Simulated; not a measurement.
# RbHgF3, PBE: a self-consistent calculation at fixed positions

Program: an electronic-structure code (development build), plane waves with its own PAW datasets. The cell is strained, with displaced atoms. It was generated, and needn't be a real material.

## Input

Lengths are in Å, energies in eV and positions fractional. Keys for the starting density, mixing and convergence are left out.

```yaml
crystal:
  lattice:
    - [4.46038, -0.133539, 0.027233]
    - [-0.133539, 4.493855, 0.054121]
    - [0.027233, 0.054121, 4.282727]
  atoms:
    - { symbol: Rb, position: [0.986729, 0.997442, 0.003622] }
    - { symbol: Hg, position: [0.518205, 0.520732, 0.502995] }
    - { symbol: F, position: [0.00353, 0.502023, 0.503615] }
    - { symbol: F, position: [0.491446, 0.98743, 0.502977] }
    - { symbol: F, position: [0.520963, 0.503121, 0.996544] }
kpoints:
  mp_grid: { grid: [4, 4, 4], shift: [0.0, 0.0, 0.5] }
magnetization:
  spin_polarized: false
scf:
  occupations: { method: fermi_dirac, width: 0.0219 }
  lower_state_search: "off"
hamiltonian:
  pseudopotentials: { kind: paw }
  xc: pbe
basis:
  ecutwfc: 420
```

## Result

- Free energy: -19506.8392 eV per cell, -3901.3678 eV per atom (its zero depends on the PAW datasets)
- Energy extrapolated to zero smearing: -19506.8392 eV per cell
- Valence electrons: 50
- k-points at the start of the run: 32
- Spin: not polarised

Electrons near each atom are the smooth valence density's integral over a sphere (radii in Å: Rb 1.40, Hg 1.40, F 0.96). The spheres may overlap, only waves up to 11 Å⁻¹ are summed, and the values aren't ionic charges.

| Atom | Electrons |
|---|---|
| Rb 1 | 7.45 |
| Hg 2 | 18.65 |
| F 3 | 6.69 |
| F 4 | 6.70 |
| F 5 | 6.72 |

Long-wave Fourier components of the smooth valence density, as the integral over the cell of the density times exp(-iG·r), in electrons:

| h k l | d, Å | Re | Im |
|---|---|---|---|
| 0 1 0 | 4.487 | -16.0 | 2.85 |
| 1 0 0 | 4.454 | -15.9 | 2.65 |
| 0 0 1 | 4.282 | -15.9 | 0.55 |
| 1 -1 0 | 3.260 | 12.1 | 0.07 |
| 0 1 1 | 3.137 | 11.6 | -2.49 |
| 1 0 1 | 3.108 | 11.5 | -0.37 |
| 1 1 0 | 3.071 | 11.0 | -4.03 |
| 1 0 -1 | 3.066 | 11.4 | 0.49 |
| 0 1 -1 | 3.059 | 11.3 | -1.50 |
| 1 -1 -1 | 2.604 | 7.46 | -0.70 |
| 1 -1 1 | 2.583 | 7.44 | -0.65 |
| 1 1 1 | 2.527 | 7.62 | 2.65 |
| 1 1 -1 | 2.464 | 7.30 | 2.53 |
| 0 2 0 | 2.243 | 24.8 | -1.91 |

This state isn't known to be the ground state.
